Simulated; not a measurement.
# S6Bi4In2, PBE: a self-consistent calculation at fixed positions

Program: an electronic-structure code (development build), plane waves with its own PAW datasets. The cell is a slab in vacuum. It was generated, and needn't be a real material.

## Input

Lengths are in Å, energies in eV and positions fractional. Keys for the starting density, mixing and convergence are left out.

```yaml
crystal:
  lattice:
    - [7.665699, 0.0, 0.0]
    - [0.291864, -11.959554, 0.0]
    - [0.0, 0.0, 19.41414474]
  atoms:
    - { symbol: S, position: [0.001889, 0.14241, 0.49598844] }
    - { symbol: S, position: [0.021116, 0.810371, 0.46702485] }
    - { symbol: Bi, position: [0.764675, 0.959583, 0.58451465] }
    - { symbol: Bi, position: [0.267644, 0.937137, 0.58229456] }
    - { symbol: Bi, position: [0.803222, 0.628042, 0.55170573] }
    - { symbol: Bi, position: [0.208243, 0.323602, 0.41548535] }
    - { symbol: In, position: [0.72673, 0.262511, 0.51604832] }
    - { symbol: In, position: [0.291209, 0.683029, 0.45260625] }
    - { symbol: S, position: [0.479488, 0.147185, 0.49951447] }
    - { symbol: S, position: [0.537112, 0.803168, 0.46726866] }
    - { symbol: S, position: [0.715818, 0.422016, 0.42568422] }
    - { symbol: S, position: [0.303834, 0.528735, 0.53969293] }
kpoints:
  mp_grid: { grid: [3, 2, 1], shift: [0.0, 0.0, 0.0] }
magnetization:
  spin_polarized: false
scf:
  occupations: { method: fermi_dirac }
hamiltonian:
  pseudopotentials: { kind: paw }
  xc: pbe
basis:
  ecutwfc: 420
```

## Result

- Free energy: -66186.7831 eV per cell, -5515.5653 eV per atom (its zero depends on the PAW datasets)
- Energy extrapolated to zero smearing: -66186.5908 eV per cell
- Valence electrons: 122
- k-points at the start of the run: 4
- Spin: not polarised

Electrons near each atom are the smooth valence density's integral over a sphere (radii in Å: S 1.32, Bi 1.40, In 1.40). The spheres may overlap, only waves up to 11 Å⁻¹ are summed, and the values aren't ionic charges.

| Atom | Electrons |
|---|---|
| S 1 | 5.03 |
| S 2 | 5.01 |
| Bi 3 | 12.56 |
| Bi 4 | 12.50 |
| Bi 5 | 12.47 |
| Bi 6 | 12.48 |
| In 7 | 11.40 |
| In 8 | 11.43 |
| S 9 | 5.09 |
| S 10 | 5.07 |
| S 11 | 4.99 |
| S 12 | 5.03 |

Long-wave Fourier components of the smooth valence density, as its integral over the cell times exp(-iG·r), in electrons:

| h k l | d, Å | Re | Im |
|---|---|---|---|
| 0 0 1 | 19.414 | -111 | 5.61 |
| 0 1 0 | 11.960 | 5.07 | 5.57 |
| 0 1 1 | 10.183 | -12.5 | 9.47 |
| 0 1 -1 | 10.183 | 5.25 | -19.5 |
| 0 0 2 | 9.707 | 83.4 | -9.19 |
| 1 0 0 | 7.663 | 0.01 | 0.13 |
| 0 1 2 | 7.537 | 13.8 | -19.8 |
| 0 1 -2 | 7.537 | -13.8 | 26.7 |
| 1 0 1 | 7.128 | -10.5 | -0.87 |
| 1 0 -1 | 7.128 | 11.2 | -1.25 |
| 1 1 0 | 6.525 | 4.97 | 0.59 |
| 0 0 3 | 6.471 | -47.7 | 9.79 |
| 1 -1 0 | 6.382 | -5.25 | 2.35 |
| 1 1 1 | 6.185 | -6.03 | -0.32 |

This state isn't known to be the ground state.
